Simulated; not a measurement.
# W2Fe2O8, PBE +U: a self-consistent calculation at fixed positions

Program: an electronic-structure code (development build), plane waves with its own PAW datasets. The cell matches entry 1567215 of the Crystallography Open Database, at 1.039 times its volume per atom.

## Input

Lengths are in Å, energies in eV and positions fractional. Keys for the starting density, mixing and convergence are left out.

```yaml
crystal:
  lattice:
    - [4.79566526, 0.0, 0.0]
    - [0.0, 5.81465665, 0.0]
    - [-0.00706909, 0.0, 5.05569213]
  atoms:
    - { symbol: W, position: [0.0, 0.16416, 0.25], spin: 1.0 }
    - { symbol: W, position: [0.0, 0.83584, 0.75], spin: 1.0 }
    - { symbol: Fe, position: [0.5, 0.32319, 0.75], spin: 4.0 }
    - { symbol: Fe, position: [0.5, 0.67681, 0.25], spin: 4.0 }
    - { symbol: O, position: [0.2167, 0.39683, 0.5833], spin: 0.0 }
    - { symbol: O, position: [0.7833, 0.39683, 0.9167], spin: 0.0 }
    - { symbol: O, position: [0.7833, 0.60317, 0.4167], spin: 0.0 }
    - { symbol: O, position: [0.2167, 0.60317, 0.0833], spin: 0.0 }
    - { symbol: O, position: [0.2583, 0.22504, 0.09], spin: 0.0 }
    - { symbol: O, position: [0.7417, 0.22504, 0.41], spin: 0.0 }
    - { symbol: O, position: [0.7417, 0.77496, 0.91], spin: 0.0 }
    - { symbol: O, position: [0.2583, 0.77496, 0.59], spin: 0.0 }
kpoints:
  mp_grid: { grid: [4, 3, 4], shift: [0.0, 0.0, 0.5] }
magnetization:
  spin_polarized: true
scf:
  occupations: { method: cold, width: 0.108 }
hamiltonian:
  pseudopotentials: { kind: paw }
  xc: pbe
  hubbard:
    projectors: all-electron-ortho-atomic
    sites:
      - { species: Fe, l: d, u_eff: 6.38 }
      - { species: W, l: d, u_eff: 3.59 }
basis:
  ecutwfc: 420
```

## Result

- Free energy: -34230.0520 eV per cell, -2852.5043 eV per atom (its zero depends on the PAW datasets)
- Energy extrapolated to zero smearing: -34230.0533 eV per cell
- Valence electrons: 108
- k-points at the start of the run: 16
- Spin: collinear
- Total spin moment of the cell: about 8.0 μB

Electrons near each atom are the smooth valence density's integral over a sphere (radii in Å: W 1.40, Fe 1.40, O 0.95). The spheres may overlap, only waves up to 11 Å⁻¹ are summed, and the values aren't ionic charges. The spin moments are the program's own, from other spheres that don't overlap.

| Atom | Electrons | Spin moment, μB |
|---|---|---|
| W 1 | 15.13 | 0.27 |
| W 2 | 15.13 | 0.27 |
| Fe 3 | 17.00 | 2.45 |
| Fe 4 | 17.00 | 2.45 |
| O 5 | 5.68 | -0.15 |
| O 6 | 5.68 | -0.15 |
| O 7 | 5.68 | -0.15 |
| O 8 | 5.68 | -0.15 |
| O 9 | 6.20 | -0.07 |
| O 10 | 6.20 | -0.07 |
| O 11 | 6.20 | -0.07 |
| O 12 | 6.20 | -0.07 |

Long-wave Fourier components of the smooth valence density, as the integral over the cell of the density times exp(-iG·r), in electrons:

| h k l | d, Å | Re | Im |
|---|---|---|---|
| 0 1 0 | 5.815 | -15.5 | 0.00 |
| 1 0 0 | 4.796 | -3.03 | 0.00 |
| 0 1 1 | 3.815 | 2.67 | 0.00 |
| 0 1 -1 | 3.815 | -2.67 | 0.00 |
| 1 1 0 | 3.700 | 16.6 | 0.00 |
| 1 -1 0 | 3.700 | 16.6 | 0.00 |
| 1 1 -1 | 2.987 | 25.0 | 0.00 |
| 1 -1 -1 | 2.987 | -25.0 | 0.00 |
| 1 1 1 | 2.984 | -36.5 | 0.00 |
| 1 -1 1 | 2.984 | 36.5 | 0.00 |
| 0 2 0 | 2.907 | -32.0 | 0.00 |
| 0 0 2 | 2.528 | -17.7 | 0.00 |
| 0 2 1 | 2.520 | -36.7 | 0.00 |
| 0 2 -1 | 2.520 | 36.7 | 0.00 |

This state isn't known to be the ground state.
